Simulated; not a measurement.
# P2Pt7VCs, a composed functional: a self-consistent calculation at fixed positions

Program: an electronic-structure code (development build), plane waves with its own PAW datasets. The cell is a known structure type with other elements put in, at an estimated volume. It was generated, and needn't be a real material.

## Input

Lengths are in Å, energies in eV and positions fractional. Keys for the starting density, mixing and convergence are left out.

```yaml
crystal:
  lattice:
    - [4.084252, 4.519507, 0.0]
    - [4.084252, -4.519507, 0.0]
    - [0.908137, 0.0, -6.325495]
  atoms:
    - { symbol: P, position: [0.9455, 0.6605, 0.5806] }
    - { symbol: P, position: [0.3395, 0.0545, 0.4194] }
    - { symbol: Pt, position: [0.6826, 0.6338, 0.7743] }
    - { symbol: Pt, position: [0.3662, 0.3174, 0.2257] }
    - { symbol: Pt, position: [0.8561, 0.5295, 0.3352] }
    - { symbol: Pt, position: [0.4705, 0.1439, 0.6648] }
    - { symbol: Pt, position: [0.1842, 0.5564, 0.7199] }
    - { symbol: Pt, position: [0.4436, 0.8158, 0.2801] }
    - { symbol: Pt, position: [0.0068, 0.9932, 0.5] }
    - { symbol: V, position: [0.4975, 0.5025, 0.5] }
    - { symbol: Cs, position: [0.89532, 0.10468, 0.0] }
kpoints:
  mp_grid: { grid: [3, 3, 3], shift: [0.0, 0.0, 0.5] }
magnetization:
  spin_polarized: false
scf:
  occupations: { method: fermi_dirac }
  lower_state_search: "off"
hamiltonian:
  pseudopotentials: { kind: paw }
  xc: { exchange: r2scan, correlation: pbe }
basis:
  ecutwfc: 500
```

## Result

- Free energy: -97854.5521 eV per cell, -8895.8684 eV per atom (its zero depends on the PAW datasets)
- Energy extrapolated to zero smearing: -97854.4822 eV per cell
- Valence electrons: 158
- k-points at the start of the run: 10
- Spin: not polarised

Electrons near each atom are the smooth valence density's integral over a sphere (radii in Å: P 1.39, Pt 1.40, V 1.40, Cs 1.40). The spheres may overlap, only waves up to 11 Å⁻¹ are summed, and the values aren't ionic charges.

| Atom | Electrons |
|---|---|
| P 1 | 8.95 |
| P 2 | 8.95 |
| Pt 3 | 17.46 |
| Pt 4 | 17.46 |
| Pt 5 | 17.43 |
| Pt 6 | 17.43 |
| Pt 7 | 17.49 |
| Pt 8 | 17.49 |
| Pt 9 | 17.58 |
| V 10 | 13.32 |
| Cs 11 | 6.73 |

Long-wave Fourier components of the smooth valence density, as its integral over the cell times exp(-iG·r), in electrons:

| h k l | d, Å | Re | Im |
|---|---|---|---|
| 0 0 1 | 6.325 | -45.2 | 0.00 |
| 0 1 0 | 6.026 | -20.0 | 6.62 |
| 1 0 0 | 6.026 | -20.0 | -6.62 |
| 0 1 1 | 4.614 | -4.23 | -10.1 |
| 1 0 1 | 4.614 | -4.23 | 10.1 |
| 1 -1 0 | 4.519 | 18.6 | -15.4 |
| 0 1 -1 | 4.149 | 5.94 | 0.43 |
| 1 0 -1 | 4.149 | 5.94 | -0.43 |
| 1 1 0 | 4.043 | -9.18 | 0.00 |
| 1 -1 1 | 3.677 | -7.06 | 16.1 |
| 1 -1 -1 | 3.677 | -7.06 | 16.1 |
| 1 1 1 | 3.650 | -23.6 | 0.00 |
| 1 1 -1 | 3.206 | 9.67 | 0.00 |
| 0 0 2 | 3.163 | -28.6 | 0.00 |

This state isn't known to be the ground state.
